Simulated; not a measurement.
# Hg2Pd2, PBE: a self-consistent calculation at fixed positions

Program: an electronic-structure code (development build), plane waves with its own PAW datasets. The cell matches entry 1537801 of the Crystallography Open Database, at 0.978 times its volume per atom.

## Input

Lengths are in Å, energies in eV and positions fractional. Keys for the starting density, mixing and convergence are left out.

```yaml
crystal:
  lattice:
    - [4.253743, 0.0, 0.0]
    - [0.0, 4.253743, 0.0]
    - [0.0, 0.0, 3.665068]
  atoms:
    - { symbol: Hg, position: [0.0, 0.0, 0.0] }
    - { symbol: Pd, position: [0.0, 0.5, 0.5] }
    - { symbol: Pd, position: [0.5, 0.0, 0.5] }
    - { symbol: Hg, position: [0.5, 0.5, 0.0] }
kpoints:
  mp_grid: { grid: [4, 4, 5], shift: [0.5, 0.5, 0.5] }
magnetization:
  spin_polarized: false
scf:
  occupations: { method: methfessel_paxton, width: 0.0282 }
  lower_state_search: "off"
hamiltonian:
  pseudopotentials: { kind: paw }
  xc: pbe
basis:
  ecutwfc: 420
```

## Result

- Free energy: -41573.1141 eV per cell, -10393.2785 eV per atom (its zero depends on the PAW datasets)
- Energy extrapolated to zero smearing: -41573.1141 eV per cell
- Valence electrons: 76
- k-points at the start of the run: 9
- Spin: not polarised

Electrons near each atom are the smooth valence density's integral over a sphere (radii in Å: Hg 1.40, Pd 1.40). The spheres may overlap, only waves up to 11 Å⁻¹ are summed, and the values aren't ionic charges.

| Atom | Electrons |
|---|---|
| Hg 1 | 18.77 |
| Pd 2 | 17.33 |
| Pd 3 | 17.33 |
| Hg 4 | 18.77 |

Long-wave Fourier components of the smooth valence density, as its integral over the cell times exp(-iG·r), in electrons:

| h k l | d, Å | Re | Im |
|---|---|---|---|
| 0 0 1 | 3.665 | 2.06 | 0.00 |
| 1 1 0 | 3.008 | 1.66 | 0.00 |
| 1 -1 0 | 3.008 | 1.66 | 0.00 |
| 1 1 1 | 2.325 | 37.3 | 0.00 |
| 1 1 -1 | 2.325 | 37.3 | 0.00 |
| 1 -1 1 | 2.325 | 37.3 | 0.00 |
| 1 -1 -1 | 2.325 | 37.3 | 0.00 |
| 0 2 0 | 2.127 | 33.2 | 0.00 |
| 2 0 0 | 2.127 | 33.2 | 0.00 |
| 0 2 1 | 1.840 | 0.48 | 0.00 |
| 0 2 -1 | 1.840 | 0.48 | 0.00 |
| 2 0 1 | 1.840 | 0.48 | 0.00 |
| 2 0 -1 | 1.840 | 0.48 | 0.00 |
| 0 0 2 | 1.833 | 26.2 | 0.00 |

This state isn't known to be the ground state.
